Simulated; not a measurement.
# Cu4Sb4S8, a composed functional: a self-consistent calculation at fixed positions

Program: an electronic-structure code (development build), plane waves with its own PAW datasets. The cell is a slab in vacuum. It was generated, and needn't be a real material.

## Input

Lengths are in Å, energies in eV and positions fractional. Keys for the starting density, mixing and convergence are left out.

```yaml
crystal:
  lattice:
    - [3.662051, 0.0, 0.0]
    - [0.160367, 14.039877, 0.0]
    - [0.0, 0.0, 21.58006379]
  atoms:
    - { symbol: Cu, position: [0.736822, 0.179482, 0.43116658] }
    - { symbol: Cu, position: [0.264008, 0.677332, 0.43193409] }
    - { symbol: Cu, position: [0.745354, 0.317014, 0.57217945] }
    - { symbol: Cu, position: [0.21265, 0.816088, 0.5717802] }
    - { symbol: Sb, position: [0.268971, 0.065994, 0.56319963] }
    - { symbol: Sb, position: [0.773819, 0.559644, 0.57123335] }
    - { symbol: Sb, position: [0.274071, 0.443675, 0.42439114] }
    - { symbol: Sb, position: [0.760247, 0.923445, 0.43033856] }
    - { symbol: S, position: [0.268068, 0.099507, 0.39388206] }
    - { symbol: S, position: [0.701665, 0.589578, 0.46085944] }
    - { symbol: S, position: [0.230348, 0.402445, 0.52905008] }
    - { symbol: S, position: [0.700916, 0.904218, 0.60611794] }
    - { symbol: S, position: [0.788385, 0.173184, 0.52791653] }
    - { symbol: S, position: [0.267362, 0.672997, 0.59622155] }
    - { symbol: S, position: [0.678789, 0.327529, 0.39903025] }
    - { symbol: S, position: [0.223695, 0.823522, 0.46614859] }
kpoints:
  mp_grid: { grid: [5, 2, 1], shift: [0.0, 0.0, 0.0] }
magnetization:
  spin_polarized: false
scf:
  occupations: { method: fermi_dirac, width: 0.0163 }
  lower_state_search: "off"
hamiltonian:
  pseudopotentials: { kind: paw }
  xc: { exchange: r2scan, correlation: pbe }
efield:
  axis: 3
  dipole_correction: true
basis:
  ecutwfc: 500
```

## Result

- Free energy: -59762.3350 eV per cell, -3735.1459 eV per atom (its zero depends on the PAW datasets)
- Energy extrapolated to zero smearing: -59762.3283 eV per cell
- Valence electrons: 184
- k-points at the start of the run: 6
- Spin: not polarised

Electrons near each atom are the smooth valence density's integral over a sphere (radii in Å: Cu 1.40, Sb 1.40, S 1.32). The spheres may overlap, only waves up to 11 Å⁻¹ are summed, and the values aren't ionic charges.

| Atom | Electrons |
|---|---|
| Cu 1 | 19.01 |
| Cu 2 | 18.73 |
| Cu 3 | 18.45 |
| Cu 4 | 18.90 |
| Sb 5 | 12.90 |
| Sb 6 | 13.03 |
| Sb 7 | 13.20 |
| Sb 8 | 12.97 |
| S 9 | 5.24 |
| S 10 | 5.62 |
| S 11 | 5.53 |
| S 12 | 5.24 |
| S 13 | 5.65 |
| S 14 | 5.57 |
| S 15 | 5.54 |
| S 16 | 5.64 |

Long-wave Fourier components of the smooth valence density, as its integral over the cell times exp(-iG·r), in electrons:

| h k l | d, Å | Re | Im |
|---|---|---|---|
| 0 0 1 | 21.580 | -164 | -0.90 |
| 0 1 0 | 14.040 | -1.42 | 0.78 |
| 0 1 1 | 11.768 | -4.68 | -0.27 |
| 0 1 -1 | 11.768 | 8.22 | -1.17 |
| 0 0 2 | 10.790 | 110 | 1.36 |
| 0 1 2 | 8.555 | 5.98 | -0.26 |
| 0 1 -2 | 8.555 | -10.8 | 1.24 |
| 0 0 3 | 7.193 | -40.5 | -1.27 |
| 0 2 0 | 7.020 | -14.4 | -0.69 |
| 0 2 1 | 6.676 | 4.52 | -0.05 |
| 0 2 -1 | 6.676 | 21.9 | 2.40 |
| 0 1 3 | 6.402 | -1.74 | 0.82 |
| 0 1 -3 | 6.402 | 6.60 | -0.86 |
| 0 2 2 | 5.884 | 5.71 | -0.43 |

This state isn't known to be the ground state.
